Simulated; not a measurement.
# ThAg2, r2SCAN: a self-consistent calculation at fixed positions

Program: an electronic-structure code (development build), plane waves with its own PAW datasets. The cell matches entry 1509724 of the Crystallography Open Database, at 1.015 times its volume per atom.

## Input

Lengths are in Å, energies in eV and positions fractional. Keys for the starting density, mixing and convergence are left out.

```yaml
crystal:
  lattice:
    - [2.430573, 4.209871, 0.0]
    - [-2.430573, 4.209871, 0.0]
    - [0.0, 0.0, 3.370743]
  atoms:
    - { symbol: Th, position: [0.0, 0.0, 0.0] }
    - { symbol: Ag, position: [0.3333, 0.3334, 0.5] }
    - { symbol: Ag, position: [0.6666, 0.6667, 0.5] }
kpoints:
  mp_grid: { grid: [4, 4, 5], shift: [0.0, 0.0, 0.5] }
magnetization:
  spin_polarized: false
scf:
  occupations: { method: fermi_dirac, width: 0.1396 }
  lower_state_search: "off"
hamiltonian:
  pseudopotentials: { kind: paw }
  xc: r2scan
basis:
  ecutwfc: 500
```

## Result

- Free energy: -28452.9502 eV per cell, -9484.3167 eV per atom (its zero depends on the PAW datasets)
- Energy extrapolated to zero smearing: -28452.8664 eV per cell
- Valence electrons: 50
- k-points at the start of the run: 21
- Spin: not polarised

Electrons near each atom are the smooth valence density's integral over a sphere (radii in Å: Th 1.40, Ag 1.40). The spheres may overlap, only waves up to 11 Å⁻¹ are summed, and the values aren't ionic charges.

| Atom | Electrons |
|---|---|
| Th 1 | 8.50 |
| Ag 2 | 18.19 |
| Ag 3 | 18.19 |

Long-wave Fourier components of the smooth valence density, as its integral over the cell times exp(-iG·r), in electrons:

| h k l | d, Å | Re | Im |
|---|---|---|---|
| 0 1 0 | 4.210 | -8.84 | 0.00 |
| 1 0 0 | 4.210 | -8.84 | 0.00 |
| 1 1 0 | 4.210 | -8.83 | 0.00 |
| 0 0 1 | 3.371 | -22.9 | 0.00 |
| 0 1 1 | 2.631 | 14.0 | 0.00 |
| 0 1 -1 | 2.631 | 14.0 | 0.00 |
| 1 0 1 | 2.631 | 14.0 | 0.00 |
| 1 0 -1 | 2.631 | 14.0 | 0.00 |
| 1 1 1 | 2.631 | 14.0 | 0.00 |
| 1 1 -1 | 2.631 | 14.0 | 0.00 |
| 1 -1 0 | 2.431 | 23.2 | 0.01 |
| 1 2 0 | 2.431 | 23.2 | -0.01 |
| 2 1 0 | 2.431 | 23.2 | 0.01 |
| 0 2 0 | 2.105 | -7.55 | 0.01 |

This state isn't known to be the ground state.
